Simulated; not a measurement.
# Na4Ag2Sb2, PBE: a self-consistent calculation at fixed positions

Program: an electronic-structure code (development build), plane waves with its own PAW datasets. The cell is a known structure type with other elements put in, at an estimated volume. It was generated, and needn't be a real material.

## Input

Lengths are in Å, energies in eV and positions fractional. Keys for the starting density, mixing and convergence are left out.

```yaml
crystal:
  lattice:
    - [4.575899, 3.831469, 0.0]
    - [4.575899, -3.831469, 0.0]
    - [0.0, 0.0, -5.820085]
  atoms:
    - { symbol: Na, position: [0.683, 0.963, 0.722] }
    - { symbol: Na, position: [0.317, 0.037, 0.222] }
    - { symbol: Na, position: [0.963, 0.683, 0.278] }
    - { symbol: Na, position: [0.037, 0.317, 0.778] }
    - { symbol: Ag, position: [0.5052, 0.5052, 0.0] }
    - { symbol: Ag, position: [0.4948, 0.4948, 0.5] }
    - { symbol: Sb, position: [0.2158, 0.7842, 0.75] }
    - { symbol: Sb, position: [0.7842, 0.2158, 0.25] }
kpoints:
  mp_grid: { grid: [3, 3, 3], shift: [0.5, 0.5, 0.0] }
magnetization:
  spin_polarized: false
scf:
  occupations: { method: fermi_dirac, width: 0.011 }
  lower_state_search: "off"
hamiltonian:
  pseudopotentials: { kind: paw }
  xc: pbe
basis:
  ecutwfc: 420
```

## Result

- Free energy: -34098.4442 eV per cell, -4262.3055 eV per atom (its zero depends on the PAW datasets)
- Energy extrapolated to zero smearing: -34098.4442 eV per cell
- Valence electrons: 104
- k-points at the start of the run: 8
- Spin: not polarised

Electrons near each atom are the smooth valence density's integral over a sphere (radii in Å: Na 1.40, Ag 1.40, Sb 1.40). The spheres may overlap, only waves up to 11 Å⁻¹ are summed, and the values aren't ionic charges.

| Atom | Electrons |
|---|---|
| Na 1 | 8.26 |
| Na 2 | 8.26 |
| Na 3 | 8.26 |
| Na 4 | 8.26 |
| Ag 5 | 18.15 |
| Ag 6 | 18.15 |
| Sb 7 | 13.25 |
| Sb 8 | 13.25 |

Long-wave Fourier components of the smooth valence density, as the integral over the cell of the density times exp(-iG·r), in electrons:

| h k l | d, Å | Re | Im |
|---|---|---|---|
| 0 1 0 | 5.875 | -19.2 | 0.00 |
| 1 0 0 | 5.875 | -19.2 | 0.00 |
| 1 1 0 | 4.576 | 36.4 | 0.00 |
| 1 0 1 | 4.135 | 11.9 | -1.97 |
| 1 0 -1 | 4.135 | -11.9 | -1.97 |
| 0 1 1 | 4.135 | -11.9 | -1.97 |
| 0 1 -1 | 4.135 | 11.9 | -1.97 |
| 1 -1 0 | 3.832 | 4.32 | 0.00 |
| 1 1 1 | 3.597 | 0.00 | -5.79 |
| 1 1 -1 | 3.597 | 0.00 | -5.79 |
| 1 -1 1 | 3.200 | -18.4 | 0.00 |
| 1 -1 -1 | 3.200 | 18.4 | 0.00 |
| 0 2 0 | 2.938 | 12.0 | 0.00 |
| 2 0 0 | 2.938 | 12.0 | 0.00 |

This state isn't known to be the ground state.
